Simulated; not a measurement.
# Pb2Al2Si2, PBE: a self-consistent calculation at fixed positions

Program: an electronic-structure code (development build), plane waves with its own PAW datasets. The cell is disordered. It was generated, and needn't be a real material.

## Input

Lengths are in Å, energies in eV and positions fractional. Keys for the starting density, mixing and convergence are left out.

```yaml
crystal:
  lattice:
    - [5.293932, 0.059714, 0.929488]
    - [-0.505462, 5.402118, -0.278654]
    - [-0.097047, -1.548377, 4.784328]
  atoms:
    - { symbol: Pb, position: [0.601184, 0.591895, 0.874187] }
    - { symbol: Pb, position: [0.565561, 0.015761, 0.47106] }
    - { symbol: Al, position: [0.223248, 0.985349, 0.981322] }
    - { symbol: Al, position: [0.99667, 0.7373, 0.486932] }
    - { symbol: Si, position: [0.394045, 0.441303, 0.348161] }
    - { symbol: Si, position: [0.07646, 0.356858, 0.797518] }
kpoints:
  mp_grid: { grid: [4, 4, 4], shift: [0.0, 0.0, 0.0] }
magnetization:
  spin_polarized: false
scf:
  occupations: { method: fermi_dirac }
  lower_state_search: "off"
hamiltonian:
  pseudopotentials: { kind: paw }
  xc: pbe
basis:
  ecutwfc: 420
```

## Result

- Free energy: -26156.1572 eV per cell, -4359.3595 eV per atom (its zero depends on the PAW datasets)
- Energy extrapolated to zero smearing: -26156.1072 eV per cell
- Valence electrons: 42
- k-points at the start of the run: 36
- Spin: not polarised

Electrons near each atom are the smooth valence density's integral over a sphere (radii in Å: Pb 1.40, Al 1.40, Si 1.40). The spheres may overlap, only waves up to 11 Å⁻¹ are summed, and the values aren't ionic charges.

| Atom | Electrons |
|---|---|
| Pb 1 | 12.16 |
| Pb 2 | 12.10 |
| Al 3 | 1.92 |
| Al 4 | 1.89 |
| Si 5 | 3.18 |
| Si 6 | 2.98 |

Long-wave Fourier components of the smooth valence density, as its integral over the cell times exp(-iG·r), in electrons:

| h k l | d, Å | Re | Im |
|---|---|---|---|
| 1 0 0 | 5.316 | -16.8 | 6.46 |
| 0 1 0 | 5.078 | -0.74 | 3.78 |
| 0 0 1 | 4.672 | -3.60 | 5.92 |
| 0 1 -1 | 4.246 | -10.4 | 10.7 |
| 1 -1 0 | 3.752 | 1.81 | 2.53 |
| 1 0 1 | 3.736 | 0.28 | -1.53 |
| 1 1 0 | 3.597 | -5.11 | -3.15 |
| 1 -1 1 | 3.576 | 13.3 | 3.38 |
| 1 0 -1 | 3.320 | 6.04 | 1.16 |
| 1 1 -1 | 3.107 | 0.85 | -12.3 |
| 0 1 1 | 2.966 | -13.3 | -2.33 |
| 2 0 0 | 2.658 | 6.80 | -11.0 |
| 1 1 1 | 2.647 | 12.5 | -6.35 |
| 0 2 -1 | 2.647 | -8.10 | -3.20 |

This state isn't known to be the ground state.
